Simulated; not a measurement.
# PbIO6H3, a composed functional: a self-consistent calculation at fixed positions

Program: an electronic-structure code (development build), plane waves with its own PAW datasets. The cell is a known structure type with other elements put in, at an estimated volume, with no exact symmetry. It was generated, and needn't be a real material.

## Input

Lengths are in Å, energies in eV and positions fractional. Keys for the starting density, mixing and convergence are left out.

```yaml
crystal:
  lattice:
    - [4.937052, 0.0, 0.0]
    - [2.402712, 4.895674, 0.0]
    - [1.349817, 2.018744, 5.224845]
  atoms:
    - { symbol: Pb, position: [0.0, 0.0, 0.0] }
    - { symbol: I, position: [0.52212, 0.52248, 0.48254] }
    - { symbol: O, position: [0.7799, 0.4264, 0.7348] }
    - { symbol: O, position: [0.5422, 0.89, 0.3179] }
    - { symbol: O, position: [0.5049, 0.1288, 0.6672] }
    - { symbol: H, position: [0.692883, 0.131804, 0.69924] }
    - { symbol: O, position: [0.271, 0.5785, 0.2407] }
    - { symbol: O, position: [0.87, 0.3415, 0.2739] }
    - { symbol: H, position: [0.938767, 0.269294, 0.44834] }
    - { symbol: O, position: [0.1726, 0.6679, 0.7013] }
    - { symbol: H, position: [0.208726, 0.547688, 0.885459] }
kpoints:
  mp_grid: { grid: [4, 4, 4], shift: [0.5, 0.5, 0.0] }
magnetization:
  spin_polarized: false
scf:
  occupations: { method: cold, width: 0.1491 }
  lower_state_search: "off"
hamiltonian:
  pseudopotentials: { kind: paw }
  xc:
    exchange: { pbe: { weight: 1.0, kappa: 1.222, mu: 0.2177 } }
    correlation: { pbe: { weight: 1.0, beta: 0.0531 } }
basis:
  ecutwfc: 420
```

## Result

- Free energy: -22899.2603 eV per cell, -2081.7509 eV per atom (its zero depends on the PAW datasets)
- Energy extrapolated to zero smearing: -22899.2603 eV per cell
- Valence electrons: 70
- k-points at the start of the run: 32
- Spin: not polarised

Electrons near each atom are the smooth valence density's integral over a sphere (radii in Å: Pb 1.40, I 1.40, O 0.95, H 0.66). The spheres may overlap, only waves up to 11 Å⁻¹ are summed, and the values aren't ionic charges.

| Atom | Electrons |
|---|---|
| Pb 1 | 12.01 |
| I 2 | 16.32 |
| O 3 | 5.73 |
| O 4 | 5.67 |
| O 5 | 5.81 |
| H 6 | 1.08 |
| O 7 | 5.72 |
| O 8 | 5.83 |
| H 9 | 1.04 |
| O 10 | 5.86 |
| H 11 | 0.98 |

Long-wave Fourier components of the smooth valence density, as its integral over the cell times exp(-iG·r), in electrons:

| h k l | d, Å | Re | Im |
|---|---|---|---|
| 0 0 1 | 5.225 | -10.8 | -1.04 |
| 0 1 0 | 4.567 | -9.95 | 0.74 |
| 1 0 0 | 4.424 | -6.00 | 2.74 |
| 0 1 1 | 4.288 | 22.2 | 0.46 |
| 1 1 0 | 4.061 | 21.7 | -2.44 |
| 1 1 1 | 4.025 | -6.14 | 3.42 |
| 1 0 1 | 3.483 | 20.9 | -1.47 |
| 1 0 -1 | 3.278 | 21.9 | -4.23 |
| 0 1 -1 | 2.951 | 12.3 | -1.34 |
| 1 1 -1 | 2.744 | 5.70 | 2.15 |
| 0 1 2 | 2.731 | 3.59 | 0.22 |
| 1 1 2 | 2.711 | 20.0 | -2.05 |
| 1 2 1 | 2.702 | 7.28 | -0.81 |
| 1 -1 0 | 2.697 | -2.94 | 2.87 |

This state isn't known to be the ground state.
